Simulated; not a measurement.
# Yb2Ce2Se6, PBE: a self-consistent calculation at fixed positions

Program: an electronic-structure code (development build), plane waves with its own PAW datasets. The cell is strained, with displaced atoms. It was generated, and needn't be a real material.

## Input

Lengths are in Å, energies in eV and positions fractional. Keys for the starting density, mixing and convergence are left out.

```yaml
crystal:
  lattice:
    - [4.065814, 0.02701, 0.008629]
    - [1.989053, -6.52005, 0.01183]
    - [-0.0212, 0.011372, -9.838039]
  atoms:
    - { symbol: Yb, position: [0.999978, 0.011789, 0.020606] }
    - { symbol: Yb, position: [0.930923, 0.984739, 0.500565] }
    - { symbol: Ce, position: [0.773464, 0.501736, 0.758684] }
    - { symbol: Ce, position: [0.262983, 0.507822, 0.232329] }
    - { symbol: Se, position: [0.104357, 0.788384, 0.751542] }
    - { symbol: Se, position: [0.834631, 0.159797, 0.235188] }
    - { symbol: Se, position: [0.330625, 0.275109, 0.922219] }
    - { symbol: Se, position: [0.545611, 0.690546, 0.463689] }
    - { symbol: Se, position: [0.67428, 0.714292, 0.044699] }
    - { symbol: Se, position: [0.38872, 0.310322, 0.572428] }
kpoints:
  mp_grid: { grid: [5, 3, 2], shift: [0.5, 0.5, 0.5] }
magnetization:
  spin_polarized: true
scf:
  occupations: { method: fermi_dirac }
hamiltonian:
  pseudopotentials: { kind: paw }
  xc: pbe
basis:
  ecutwfc: 420
```

## Result

- Free energy: -73571.4395 eV per cell, -7357.1439 eV per atom (its zero depends on the PAW datasets)
- Energy extrapolated to zero smearing: -73571.1677 eV per cell
- Valence electrons: 168
- k-points at the start of the run: 15
- Spin: collinear
- Total spin moment of the cell: about 0.2 μB

Electrons near each atom are the smooth valence density's integral over a sphere (radii in Å: Yb 1.40, Ce 1.40, Se 1.40). The spheres may overlap, only waves up to 11 Å⁻¹ are summed, and the values aren't ionic charges. The spin moments are the program's own, from other spheres that don't overlap.

| Atom | Electrons | Spin moment, μB |
|---|---|---|
| Yb 1 | 22.25 | -0.25 |
| Yb 2 | 22.02 | -0.22 |
| Ce 3 | 9.35 | 0.07 |
| Ce 4 | 9.23 | 0.75 |
| Se 5 | 15.19 | -0.01 |
| Se 6 | 15.32 | -0.02 |
| Se 7 | 15.12 | -0.02 |
| Se 8 | 15.08 | -0.03 |
| Se 9 | 15.12 | -0.02 |
| Se 10 | 15.05 | -0.03 |

Long-wave Fourier components of the smooth valence density, as its integral over the cell times exp(-iG·r), in electrons:

| h k l | d, Å | Re | Im |
|---|---|---|---|
| 0 0 1 | 9.838 | 2.73 | 3.53 |
| 0 1 0 | 6.533 | 19.4 | 2.73 |
| 0 1 -1 | 5.448 | 10.3 | 3.62 |
| 0 1 1 | 5.436 | -2.46 | -12.7 |
| 0 0 2 | 4.919 | 36.9 | -9.25 |
| 0 1 -2 | 3.934 | 29.5 | 9.00 |
| 0 1 2 | 3.925 | 29.3 | 1.18 |
| 1 0 0 | 3.897 | 18.7 | 6.67 |
| 1 1 0 | 3.867 | 34.4 | 15.4 |
| 1 0 -1 | 3.627 | -6.98 | -2.33 |
| 1 0 1 | 3.619 | 29.8 | -2.39 |
| 1 1 -1 | 3.605 | -2.16 | 1.01 |
| 1 1 1 | 3.593 | -20.7 | -20.0 |
| 0 0 3 | 3.279 | -9.80 | -0.27 |

This state isn't known to be the ground state. An open f shell has many self-consistent states, and a run often ends in a higher one.
